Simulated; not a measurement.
# Sr2ZnN2, PBE: a self-consistent calculation at fixed positions

Program: an electronic-structure code (development build), plane waves with its own PAW datasets. The cell is strained, with displaced atoms. It was generated, and needn't be a real material.

## Input

Lengths are in Å, energies in eV and positions fractional. Keys for the starting density, mixing and convergence are left out.

```yaml
crystal:
  lattice:
    - [-0.002792, 3.835392, 0.009619]
    - [3.866131, -0.002792, -0.00539]
    - [1.940709, 1.90017, -6.439002]
  atoms:
    - { symbol: Sr, position: [0.334333, 0.354763, 0.325398] }
    - { symbol: Sr, position: [0.660537, 0.659906, 0.680481] }
    - { symbol: Zn, position: [0.002937, 0.996562, 0.00191] }
    - { symbol: "N", position: [0.152153, 0.151279, 0.709702] }
    - { symbol: "N", position: [0.860265, 0.862599, 0.2859] }
kpoints:
  mp_grid: { grid: [5, 5, 3], shift: [0.0, 0.0, 0.0] }
magnetization:
  spin_polarized: false
scf:
  occupations: { method: fermi_dirac }
  lower_state_search: "off"
hamiltonian:
  pseudopotentials: { kind: paw }
  xc: pbe
basis:
  ecutwfc: 420
```

## Result

- Free energy: -11178.2496 eV per cell, -2235.6499 eV per atom (its zero depends on the PAW datasets)
- Energy extrapolated to zero smearing: -11178.2488 eV per cell
- Valence electrons: 42
- k-points at the start of the run: 38
- Spin: not polarised

Electrons near each atom are the smooth valence density's integral over a sphere (radii in Å: Sr 1.40, Zn 1.40, N 1.02). The spheres may overlap, only waves up to 11 Å⁻¹ are summed, and the values aren't ionic charges.

| Atom | Electrons |
|---|---|
| Sr 1 | 8.12 |
| Sr 2 | 8.10 |
| Zn 3 | 11.93 |
| N 4 | 4.75 |
| N 5 | 4.77 |

Long-wave Fourier components of the smooth valence density, as the integral over the cell of the density times exp(-iG·r), in electrons:

| h k l | d, Å | Re | Im |
|---|---|---|---|
| 0 0 1 | 6.441 | 1.41 | -0.03 |
| 0 1 1 | 3.706 | 8.83 | 0.31 |
| 0 1 0 | 3.700 | 7.73 | 0.28 |
| 1 0 0 | 3.681 | 8.29 | -0.47 |
| 1 0 1 | 3.671 | 8.21 | -0.39 |
| 0 0 2 | 3.220 | -4.42 | -0.17 |
| 0 1 2 | 2.877 | 10.9 | -0.66 |
| 0 1 -1 | 2.869 | 10.8 | 0.39 |
| 1 0 -1 | 2.868 | 10.8 | 0.58 |
| 1 0 2 | 2.853 | 10.8 | -0.46 |
| 1 -1 0 | 2.725 | 22.4 | 0.21 |
| 1 1 1 | 2.721 | 22.4 | -0.90 |
| 1 -1 -1 | 2.514 | 2.38 | -0.49 |
| 1 1 0 | 2.508 | 3.06 | 0.24 |

This state isn't known to be the ground state.
